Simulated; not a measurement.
# O12Ti4B4Cl12Be6, r2SCAN: a self-consistent calculation at fixed positions

Program: an electronic-structure code (development build), plane waves with its own PAW datasets. The cell is a stack of two films. It was generated, and needn't be a real material.

## Input

Lengths are in Å, energies in eV and positions fractional. Keys for the starting density, mixing and convergence are left out.

```yaml
crystal:
  lattice:
    - [5.473649, -0.065905, -0.028297]
    - [2.382645, -4.537041, -0.038256]
    - [-0.132137, 0.150268, 25.459172]
  atoms:
    - { symbol: O, position: [0.843281, 0.724825, 0.060567] }
    - { symbol: O, position: [0.497248, 0.404195, 0.218286] }
    - { symbol: O, position: [0.528016, 0.33322, 0.057904] }
    - { symbol: O, position: [0.199949, 0.985517, 0.213843] }
    - { symbol: O, position: [0.155786, 0.019727, 0.059637] }
    - { symbol: O, position: [0.788094, 0.699, 0.214571] }
    - { symbol: O, position: [0.168714, 0.673209, 0.132557] }
    - { symbol: O, position: [0.802086, 0.358775, 0.297249] }
    - { symbol: O, position: [0.455902, 0.078082, 0.136247] }
    - { symbol: O, position: [0.128052, 0.754519, 0.290978] }
    - { symbol: O, position: [0.862961, 0.385831, 0.137905] }
    - { symbol: O, position: [0.542608, 0.010046, 0.294812] }
    - { symbol: Ti, position: [0.508182, 0.691585, 0.097576] }
    - { symbol: Ti, position: [0.186521, 0.351576, 0.253623] }
    - { symbol: Ti, position: [0.147916, 0.365482, 0.020422] }
    - { symbol: Ti, position: [0.821232, 0.033542, 0.175204] }
    - { symbol: B, position: [0.812272, 0.033795, 0.06102] }
    - { symbol: B, position: [0.488315, 0.690782, 0.213495] }
    - { symbol: B, position: [0.174287, 0.345875, 0.138522] }
    - { symbol: B, position: [0.836086, 0.015552, 0.291347] }
    - { symbol: Cl, position: [0.383719, 0.122052, 0.348948] }
    - { symbol: Cl, position: [0.935133, 0.315302, 0.570398] }
    - { symbol: Cl, position: [0.509803, 0.564095, 0.796126] }
    - { symbol: Cl, position: [0.604062, 0.077168, 0.527033] }
    - { symbol: Cl, position: [0.176632, 0.326148, 0.745471] }
    - { symbol: Cl, position: [0.720651, 0.520961, 0.97537] }
    - { symbol: Cl, position: [0.84558, 0.359379, 0.40984] }
    - { symbol: Cl, position: [0.39151, 0.600182, 0.632063] }
    - { symbol: Cl, position: [0.943564, 0.833713, 0.862755] }
    - { symbol: Cl, position: [0.17937, 0.794495, 0.460209] }
    - { symbol: Cl, position: [0.715174, 0.065807, 0.682808] }
    - { symbol: Cl, position: [0.265207, 0.276481, 0.908852] }
    - { symbol: Be, position: [0.101938, 0.047474, 0.381791] }
    - { symbol: Be, position: [0.660451, 0.273753, 0.600683] }
    - { symbol: Be, position: [0.221243, 0.49199, 0.8293] }
    - { symbol: Be, position: [0.87653, 0.172735, 0.489945] }
    - { symbol: Be, position: [0.43967, 0.403638, 0.713526] }
    - { symbol: Be, position: [0.989375, 0.584938, 0.940556] }
kpoints:
  mp_grid: { grid: [4, 4, 1], shift: [0.0, 0.0, 0.5] }
magnetization:
  spin_polarized: false
scf:
  occupations: { method: fermi_dirac, width: 0.0155 }
  lower_state_search: "off"
hamiltonian:
  pseudopotentials: { kind: paw }
  xc: r2scan
basis:
  ecutwfc: 500
```

## Result

- Free energy: -31051.8409 eV per cell, -817.1537 eV per atom (its zero depends on the PAW datasets)
- Energy extrapolated to zero smearing: -31051.8379 eV per cell
- Valence electrons: 228
- k-points at the start of the run: 10
- Spin: not polarised

Electrons near each atom are the smooth valence density's integral over a sphere (radii in Å: O 0.95, Ti 1.40, B 1.15, Cl 1.28, Be 1.31). The spheres may overlap, only waves up to 11 Å⁻¹ are summed, and the values aren't ionic charges.

| Atom | Electrons |
|---|---|
| O 1 | 5.79 |
| O 2 | 5.83 |
| O 3 | 5.74 |
| O 4 | 5.74 |
| O 5 | 5.65 |
| O 6 | 5.69 |
| O 7 | 5.69 |
| O 8 | 5.56 |
| O 9 | 5.81 |
| O 10 | 5.69 |
| O 11 | 5.73 |
| O 12 | 5.89 |
| Ti 13 | 11.06 |
| Ti 14 | 10.80 |
| Ti 15 | 10.97 |
| Ti 16 | 10.84 |
| B 17 | 3.09 |
| B 18 | 3.46 |
| B 19 | 3.26 |
| B 20 | 3.22 |
| Cl 21 | 6.90 |
| Cl 22 | 6.39 |
| Cl 23 | 6.29 |
| Cl 24 | 6.31 |
| Cl 25 | 6.34 |
| Cl 26 | 6.40 |
| Cl 27 | 6.42 |
| Cl 28 | 6.39 |
| Cl 29 | 6.34 |
| Cl 30 | 6.29 |
| Cl 31 | 6.37 |
| Cl 32 | 6.41 |
| Be 33 | 2.67 |
| Be 34 | 2.97 |
| Be 35 | 2.28 |
| Be 36 | 2.11 |
| Be 37 | 2.64 |
| Be 38 | 2.97 |

Long-wave Fourier components of the smooth valence density, as its integral over the cell times exp(-iG·r), in electrons:

| h k l | d, Å | Re | Im |
|---|---|---|---|
| 0 0 1 | 25.457 | 37.7 | -62.5 |
| 0 0 2 | 12.728 | -18.1 | -38.0 |
| 0 0 3 | 8.486 | -7.02 | -0.65 |
| 0 0 4 | 6.364 | 6.47 | -13.5 |
| 0 0 5 | 5.091 | -8.56 | -15.2 |
| 1 0 0 | 4.815 | 3.17 | -3.80 |
| 1 0 -1 | 4.735 | 1.96 | -1.44 |
| 1 0 1 | 4.728 | 2.92 | -9.76 |
| 1 1 0 | 4.540 | -3.73 | 4.85 |
| 1 0 -2 | 4.509 | -2.01 | -6.08 |
| 0 1 0 | 4.508 | -10.1 | -19.2 |
| 1 0 2 | 4.498 | 15.4 | 13.9 |
| 1 1 -1 | 4.481 | -8.51 | -5.11 |
| 1 1 1 | 4.457 | -21.5 | 4.51 |

This state isn't known to be the ground state.
